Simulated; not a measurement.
# Li2O8P2Ni2, PBE: a self-consistent calculation at fixed positions

Program: an electronic-structure code (development build), plane waves with its own PAW datasets. The cell is strained, with displaced atoms. It was generated, and needn't be a real material.

## Input

Lengths are in Å, energies in eV and positions fractional. Keys for the starting density, mixing and convergence are left out.

```yaml
crystal:
  lattice:
    - [2.792999, 4.217942, -0.044121]
    - [2.734936, -4.179662, 0.019834]
    - [0.027759, 0.048192, -6.339787]
  atoms:
    - { symbol: Li, position: [0.671526, 0.32059, 0.755843] }
    - { symbol: Li, position: [0.3236, 0.664532, 0.252646] }
    - { symbol: O, position: [0.240985, 0.743454, 0.958038] }
    - { symbol: O, position: [0.761111, 0.244278, 0.454299] }
    - { symbol: O, position: [0.759571, 0.246944, 0.041023] }
    - { symbol: O, position: [0.23607, 0.755901, 0.530303] }
    - { symbol: P, position: [0.36685, 0.664361, 0.746487] }
    - { symbol: P, position: [0.635107, 0.351281, 0.239485] }
    - { symbol: O, position: [0.701327, 0.763813, 0.754186] }
    - { symbol: O, position: [0.311849, 0.231318, 0.250225] }
    - { symbol: O, position: [0.756349, 0.687298, 0.246282] }
    - { symbol: O, position: [0.249889, 0.307976, 0.756986] }
    - { symbol: Ni, position: [0.00187, 0.007153, 0.999857] }
    - { symbol: Ni, position: [0.010758, 0.993747, 0.494655] }
kpoints:
  mp_grid: { grid: [4, 4, 3], shift: [0.5, 0.0, 0.5] }
magnetization:
  spin_polarized: false
scf:
  occupations: { method: gaussian, width: 0.0147 }
  lower_state_search: "off"
hamiltonian:
  pseudopotentials: { kind: paw }
  xc: pbe
basis:
  ecutwfc: 420
```

## Result

- Free energy: -18142.6264 eV per cell, -1295.9019 eV per atom (its zero depends on the PAW datasets)
- Energy extrapolated to zero smearing: -18142.6249 eV per cell
- Valence electrons: 100
- k-points at the start of the run: 24
- Spin: not polarised

Electrons near each atom are the smooth valence density's integral over a sphere (radii in Å: Li 1.40, O 0.95, P 1.39, Ni 1.38). The spheres may overlap, only waves up to 11 Å⁻¹ are summed, and the values aren't ionic charges.

| Atom | Electrons |
|---|---|
| Li 1 | 3.20 |
| Li 2 | 3.27 |
| O 3 | 5.81 |
| O 4 | 5.72 |
| O 5 | 5.85 |
| O 6 | 5.76 |
| P 7 | 8.27 |
| P 8 | 9.10 |
| O 9 | 5.83 |
| O 10 | 5.91 |
| O 11 | 5.86 |
| O 12 | 5.76 |
| Ni 13 | 17.29 |
| Ni 14 | 17.34 |

Long-wave Fourier components of the smooth valence density, as its integral over the cell times exp(-iG·r), in electrons:

| h k l | d, Å | Re | Im |
|---|---|---|---|
| 0 0 1 | 6.339 | 0.68 | -1.05 |
| 1 0 0 | 4.646 | 23.3 | -1.04 |
| 0 1 0 | 4.588 | 23.2 | -0.14 |
| 1 -1 0 | 4.198 | 24.6 | -1.73 |
| 1 0 1 | 3.776 | 5.01 | 0.83 |
| 1 0 -1 | 3.720 | -5.49 | 1.55 |
| 0 1 -1 | 3.719 | 5.00 | -1.31 |
| 0 1 1 | 3.715 | -6.29 | -1.79 |
| 1 -1 1 | 3.525 | -7.83 | 2.31 |
| 1 -1 -1 | 3.476 | 8.63 | 2.17 |
| 0 0 2 | 3.170 | 18.4 | 2.18 |
| 1 1 0 | 2.764 | 32.5 | -0.47 |
| 1 0 2 | 2.638 | 32.7 | -0.60 |
| 0 1 -2 | 2.609 | 30.4 | -0.44 |

This state isn't known to be the ground state.
